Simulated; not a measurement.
# Cs2Cl4Ag2, r2SCAN: a self-consistent calculation at fixed positions

Program: an electronic-structure code (development build), plane waves with its own PAW datasets. The cell is strained, with displaced atoms. It was generated, and needn't be a real material.

## Input

Lengths are in Å, energies in eV and positions fractional. Keys for the starting density, mixing and convergence are left out.

```yaml
crystal:
  lattice:
    - [4.194744, 0.066997, -0.086856]
    - [1.950321, -9.269525, -0.199653]
    - [0.112899, -0.092519, -5.561128]
  atoms:
    - { symbol: Cs, position: [0.58549, 0.834786, 0.751548] }
    - { symbol: Cs, position: [0.414589, 0.165703, 0.247738] }
    - { symbol: Cl, position: [0.223093, 0.557836, 0.756535] }
    - { symbol: Cl, position: [0.768992, 0.438571, 0.244254] }
    - { symbol: Ag, position: [0.802175, 0.39836, 0.749209] }
    - { symbol: Ag, position: [0.202983, 0.604085, 0.255574] }
    - { symbol: Cl, position: [0.93007, 0.146004, 0.750635] }
    - { symbol: Cl, position: [0.074329, 0.85751, 0.251889] }
kpoints:
  mp_grid: { grid: [5, 2, 3], shift: [0.0, 0.5, 0.0] }
magnetization:
  spin_polarized: false
scf:
  occupations: { method: fermi_dirac }
  lower_state_search: "off"
hamiltonian:
  pseudopotentials: { kind: paw }
  xc: r2scan
basis:
  ecutwfc: 500
```

## Result

- Free energy: -30925.1753 eV per cell, -3865.6469 eV per atom (its zero depends on the PAW datasets)
- Energy extrapolated to zero smearing: -30925.1753 eV per cell
- Valence electrons: 84
- k-points at the start of the run: 15
- Spin: not polarised

Electrons near each atom are the smooth valence density's integral over a sphere (radii in Å: Cs 1.40, Cl 1.28, Ag 1.40). The spheres may overlap, only waves up to 11 Å⁻¹ are summed, and the values aren't ionic charges.

| Atom | Electrons |
|---|---|
| Cs 1 | 6.70 |
| Cs 2 | 6.70 |
| Cl 3 | 6.28 |
| Cl 4 | 6.27 |
| Ag 5 | 18.06 |
| Ag 6 | 18.03 |
| Cl 7 | 6.30 |
| Cl 8 | 6.29 |

Long-wave Fourier components of the smooth valence density, as the integral over the cell of the density times exp(-iG·r), in electrons:

| h k l | d, Å | Re | Im |
|---|---|---|---|
| 0 1 0 | 9.295 | -25.0 | -0.03 |
| 0 0 1 | 5.555 | -0.11 | 0.01 |
| 0 1 1 | 4.842 | 14.4 | -0.66 |
| 0 1 -1 | 4.698 | -14.1 | -0.10 |
| 0 2 0 | 4.648 | 8.59 | 0.11 |
| 1 0 0 | 4.117 | 11.3 | -0.23 |
| 1 1 0 | 4.059 | 12.6 | -0.36 |
| 0 2 1 | 3.627 | -19.8 | 0.71 |
| 1 -1 0 | 3.525 | -25.4 | 0.13 |
| 0 2 -1 | 3.506 | 19.6 | -0.07 |
| 1 2 0 | 3.420 | -26.1 | 0.44 |
| 1 0 1 | 3.362 | -25.4 | 1.08 |
| 1 1 1 | 3.355 | 24.7 | -1.37 |
| 1 0 -1 | 3.256 | 24.5 | -0.28 |

This state isn't known to be the ground state.
